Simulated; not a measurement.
# Se4CrMo2, LDA with spin-orbit coupling: a self-consistent calculation at fixed positions

Program: an electronic-structure code (development build), plane waves with its own PAW datasets. The cell is a known structure type with other elements put in, at an estimated volume. It was generated, and needn't be a real material.

## Input

Lengths are in Å, energies in eV and positions fractional. Keys for the starting density, mixing and convergence are left out.

```yaml
crystal:
  lattice:
    - [0.0, 3.398232, 0.0]
    - [2.812541, -1.699116, 6.119631]
    - [6.247244, 0.0, 0.0]
  atoms:
    - { symbol: Se, position: [0.3675, 0.735, 0.9726] }
    - { symbol: Se, position: [0.6325, 0.265, 0.0274] }
    - { symbol: Cr, position: [0.0, 0.0, 0.0], spin: 3, spin_axis: [1.0, 0.0, 0.0] }
    - { symbol: Se, position: [0.8938, 0.7876, 0.4493] }
    - { symbol: Se, position: [0.1062, 0.2124, 0.5507] }
    - { symbol: Mo, position: [0.2561, 0.5122, 0.6904], spin: 2, spin_axis: [1.0, 0.0, 0.0] }
    - { symbol: Mo, position: [0.7439, 0.4878, 0.3096], spin: 2, spin_axis: [1.0, 0.0, 0.0] }
kpoints:
  mp_grid: { grid: [6, 3, 3], shift: [0.5, 0.5, 0.5] }
magnetization:
  noncollinear: true
  spin_orbit: true
scf:
  occupations: { method: gaussian, width: 0.1993 }
hamiltonian:
  pseudopotentials: { kind: paw_fr }
  xc: lda
basis:
  ecutwfc: 420
```

## Result

- Free energy: -34547.7397 eV per cell, -4935.3914 eV per atom (its zero depends on the PAW datasets)
- Energy extrapolated to zero smearing: -34547.7017 eV per cell
- Valence electrons: 106
- k-points at the start of the run: 27
- Spin: spinor wavefunctions
- Total spin moment of the cell: about (3.4, -0.1, -0.3) μB

Electrons near each atom are the smooth valence density's integral over a sphere (radii in Å: Se 1.40, Cr 1.40, Mo 1.40). The spheres may overlap, only waves up to 11 Å⁻¹ are summed, and the values aren't ionic charges. The spin moments are the program's own, under a smooth weight round each atom that overlaps its neighbours', so an atom can show some of a neighbour's spin and they needn't add up to the total.

| Atom | Electrons | Spin moment (x, y, z), μB |
|---|---|---|
| Se 1 | 15.19 | 0.02, 0.00, 0.00 |
| Se 2 | 15.19 | 0.02, 0.00, 0.00 |
| Cr 3 | 13.43 | 2.66, -0.09, -0.21 |
| Se 4 | 15.27 | 0.02, 0.00, 0.00 |
| Se 5 | 15.27 | 0.02, 0.00, 0.00 |
| Mo 6 | 12.75 | 0.08, 0.00, 0.00 |
| Mo 7 | 12.75 | 0.08, 0.00, 0.00 |

Long-wave Fourier components of the smooth valence density, as its integral over the cell times exp(-iG·r), in electrons:

| h k l | d, Å | Re | Im |
|---|---|---|---|
| 0 1 0 | 6.120 | -7.24 | 0.00 |
| 0 0 1 | 5.676 | 4.73 | 0.00 |
| 0 1 1 | 5.448 | 13.8 | 0.00 |
| 0 1 -1 | 3.497 | 7.41 | 0.00 |
| 0 2 1 | 3.338 | 7.37 | 0.00 |
| 1 0 0 | 3.274 | 11.8 | 0.00 |
| 1 -1 0 | 3.274 | 11.8 | 0.00 |
| 0 1 2 | 3.120 | 3.89 | 0.00 |
| 0 2 0 | 3.060 | -16.3 | 0.00 |
| 1 0 1 | 2.984 | 0.24 | 0.00 |
| 1 -1 -1 | 2.984 | 0.24 | 0.00 |
| 0 0 2 | 2.838 | 35.1 | 0.00 |
| 0 2 2 | 2.724 | -40.2 | 0.00 |
| 1 0 -1 | 2.708 | -38.8 | 0.00 |

This state isn't known to be the ground state.
